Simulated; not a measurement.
# Ni2F4, r2SCANh: a self-consistent calculation at fixed positions

Program: an electronic-structure code (development build), plane waves with its own PAW datasets. The cell is strained, with displaced atoms. It was generated, and needn't be a real material.

## Input

Lengths are in Å, energies in eV and positions fractional. Keys for the starting density, mixing and convergence are left out.

```yaml
crystal:
  lattice:
    - [4.634072, 0.000111, 0.00042]
    - [0.000111, 4.633342, -0.00054]
    - [0.000278, -0.000358, 3.072748]
  atoms:
    - { symbol: Ni, position: [0.008524, 0.999101, 0.995643], spin: 2.0 }
    - { symbol: Ni, position: [0.493057, 0.499185, 0.494032], spin: -2.0 }
    - { symbol: F, position: [0.304767, 0.305731, 0.987342] }
    - { symbol: F, position: [0.195111, 0.809195, 0.505715] }
    - { symbol: F, position: [0.700304, 0.693362, 0.991883] }
    - { symbol: F, position: [0.801295, 0.202095, 0.497225] }
kpoints:
  mp_grid: { grid: [2, 2, 4], shift: [0, 0, 0] }
magnetization:
  spin_polarized: true
scf:
  occupations: { method: gaussian, width: 0.0233 }
hamiltonian:
  pseudopotentials: { kind: paw }
  xc: r2scanh
basis:
  ecutwfc: 500
```

## Result

The hybrid ran on the mesh above. Its free energy and density were then corrected to a 4×4×6 mesh, by adding the change that an r2SCAN run showed between the two meshes.

- Free energy: -14929.7180 eV per cell, -2488.2863 eV per atom (its zero depends on the PAW datasets)
- Valence electrons: 64
- k-points at the start of the run: 12
- Spin: collinear
- Total spin moment of the cell: about 0.0 μB

Electrons near each atom are the smooth valence density's integral over a sphere (radii in Å: Ni 1.38, F 0.96). The spheres may overlap, only waves up to 11 Å⁻¹ are summed, and the values aren't ionic charges. The spin moments are the program's own, from other spheres that don't overlap.

| Atom | Electrons | Spin moment, μB |
|---|---|---|
| Ni 1 | 17.58 | 1.73 |
| Ni 2 | 17.60 | -1.74 |
| F 3 | 6.79 | -0.03 |
| F 4 | 6.79 | 0.03 |
| F 5 | 6.77 | -0.03 |
| F 6 | 6.77 | 0.03 |

Long-wave Fourier components of the smooth valence density, as its integral over the cell times exp(-iG·r), in electrons:

| h k l | d, Å | Re | Im |
|---|---|---|---|
| 1 0 0 | 4.634 | 0.06 | -1.36 |
| 0 1 0 | 4.633 | -0.20 | -0.16 |
| 1 1 0 | 3.277 | 30.3 | -0.15 |
| 1 -1 0 | 3.276 | 30.2 | -0.92 |
| 0 0 1 | 3.073 | -0.02 | 0.70 |
| 1 0 1 | 2.561 | 18.7 | 0.52 |
| 0 1 -1 | 2.561 | 18.2 | -0.37 |
| 1 0 -1 | 2.561 | 17.9 | -0.73 |
| 0 1 1 | 2.561 | 17.9 | 0.87 |
| 2 0 0 | 2.317 | 8.75 | -0.17 |
| 0 2 0 | 2.317 | 9.19 | 0.73 |
| 1 -1 1 | 2.242 | 16.2 | -0.55 |
| 1 1 -1 | 2.241 | -15.9 | -0.32 |
| 1 1 1 | 2.241 | -16.0 | -1.29 |

This state isn't known to be the ground state.
